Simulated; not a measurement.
# NdP, a composed functional: a self-consistent calculation at fixed positions

Program: an electronic-structure code (development build), plane waves with its own PAW datasets. The cell is a known structure type with other elements put in, at an estimated volume. It was generated, and needn't be a real material.

## Input

Lengths are in Å, energies in eV and positions fractional. Keys for the starting density, mixing and convergence are left out.

```yaml
crystal:
  lattice:
    - [0.0, 2.925927, 2.925927]
    - [2.925927, 0.0, 2.925927]
    - [2.925927, 2.925927, 0.0]
  atoms:
    - { symbol: Nd, position: [0.5, 0.5, 0.5] }
    - { symbol: P, position: [0.0, 0.0, 0.0] }
kpoints:
  mp_grid: { grid: [3, 3, 3], shift: [0, 0, 0] }
magnetization:
  spin_polarized: false
scf:
  occupations: { method: fermi_dirac }
hamiltonian:
  pseudopotentials: { kind: paw }
  xc: { preset: r2scan0, exx: 0.369 }
basis:
  ecutwfc: 500
```

## Result

The hybrid ran on the mesh above. Its free energy and density were then corrected to a 5×5×5 mesh, by adding the change that an r2SCAN run showed between the two meshes.

- Free energy: -8100.4178 eV per cell, -4050.2089 eV per atom (its zero depends on the PAW datasets)
- Valence electrons: 19
- Spin: not polarised

Electrons near each atom are the smooth valence density's integral over a sphere (radii in Å: Nd 1.40, P 1.39). The spheres may overlap, only waves up to 11 Å⁻¹ are summed, and the values aren't ionic charges.

| Atom | Electrons |
|---|---|
| Nd 1 | 11.41 |
| P 2 | 4.67 |

Long-wave Fourier components of the smooth valence density, as its integral over the cell times exp(-iG·r), in electrons:

| h k l | d, Å | Re | Im |
|---|---|---|---|
| 0 0 1 | 3.379 | -5.06 | 0.00 |
| 0 1 0 | 3.379 | -5.06 | 0.00 |
| 1 0 0 | 3.379 | -5.06 | 0.00 |
| 1 1 1 | 3.379 | -5.06 | 0.00 |
| 0 1 1 | 2.926 | 8.05 | 0.00 |
| 1 0 1 | 2.926 | 8.05 | 0.00 |
| 1 1 0 | 2.926 | 8.05 | 0.00 |
| 0 1 -1 | 2.069 | 3.81 | 0.00 |
| 1 0 -1 | 2.069 | 3.81 | 0.00 |
| 1 1 2 | 2.069 | 3.81 | 0.00 |
| 1 -1 0 | 2.069 | 3.79 | 0.00 |
| 1 2 1 | 2.069 | 3.79 | 0.00 |
| 2 1 1 | 2.069 | 3.79 | 0.00 |
| 0 1 2 | 1.764 | -2.25 | 0.00 |

A later search on this cell and these settings reached a lower state, so the state above isn't the ground state.
